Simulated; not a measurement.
# Ru6Hf2, LDA: a self-consistent calculation at fixed positions

Program: an electronic-structure code (development build), plane waves with its own PAW datasets. The cell is a known structure type with other elements put in, then strained and with its atoms displaced. It was generated, and needn't be a real material.

## Input

Lengths are in Å, energies in eV and positions fractional. Keys for the starting density, mixing and convergence are left out.

```yaml
crystal:
  lattice:
    - [5.571774, 0.00424, 0.016736]
    - [-2.782215, 4.982093, -0.058484]
    - [0.013575, -0.046941, 4.74049]
  atoms:
    - { symbol: Ru, position: [0.840755, 0.676447, 0.22369] }
    - { symbol: Ru, position: [0.151907, 0.840875, 0.767806] }
    - { symbol: Ru, position: [0.323348, 0.147153, 0.266828] }
    - { symbol: Ru, position: [0.157751, 0.313963, 0.733358] }
    - { symbol: Ru, position: [0.824578, 0.141841, 0.234964] }
    - { symbol: Ru, position: [0.674823, 0.857063, 0.756533] }
    - { symbol: Hf, position: [0.344769, 0.667779, 0.219329] }
    - { symbol: Hf, position: [0.690764, 0.367581, 0.783701] }
kpoints:
  mp_grid: { grid: [4, 4, 4], shift: [0.0, 0.5, 0.5] }
magnetization:
  spin_polarized: false
scf:
  occupations: { method: fermi_dirac }
  lower_state_search: "off"
hamiltonian:
  pseudopotentials: { kind: paw }
  xc: lda
basis:
  ecutwfc: 420
```

## Result

- Free energy: -65503.1008 eV per cell, -8187.8876 eV per atom (its zero depends on the PAW datasets)
- Energy extrapolated to zero smearing: -65502.9045 eV per cell
- Valence electrons: 148
- k-points at the start of the run: 32
- Spin: not polarised

Electrons near each atom are the smooth valence density's integral over a sphere (radii in Å: Ru 1.40, Hf 1.40). The spheres may overlap, only waves up to 11 Å⁻¹ are summed, and the values aren't ionic charges.

| Atom | Electrons |
|---|---|
| Ru 1 | 15.26 |
| Ru 2 | 15.19 |
| Ru 3 | 15.12 |
| Ru 4 | 15.14 |
| Ru 5 | 15.17 |
| Ru 6 | 15.20 |
| Hf 7 | 24.15 |
| Hf 8 | 24.21 |

Long-wave Fourier components of the smooth valence density, as its integral over the cell times exp(-iG·r), in electrons:

| h k l | d, Å | Re | Im |
|---|---|---|---|
| 0 1 0 | 4.984 | -5.26 | 3.19 |
| 1 0 0 | 4.867 | -4.36 | 3.29 |
| 1 -1 0 | 4.860 | -4.49 | -0.34 |
| 0 0 1 | 4.740 | 11.4 | 0.06 |
| 0 1 -1 | 3.469 | -18.8 | 7.85 |
| 1 -1 1 | 3.419 | 11.1 | -0.99 |
| 1 0 -1 | 3.403 | 13.7 | -0.56 |
| 0 1 1 | 3.401 | 10.8 | 0.86 |
| 1 0 1 | 3.388 | -17.1 | 9.49 |
| 1 -1 -1 | 3.368 | -19.5 | -2.09 |
| 1 1 0 | 2.856 | 14.4 | -5.54 |
| 1 -2 0 | 2.852 | 14.7 | 5.91 |
| 2 -1 0 | 2.786 | 15.1 | -6.21 |
| 0 2 0 | 2.492 | -28.2 | 1.01 |

This state isn't known to be the ground state.
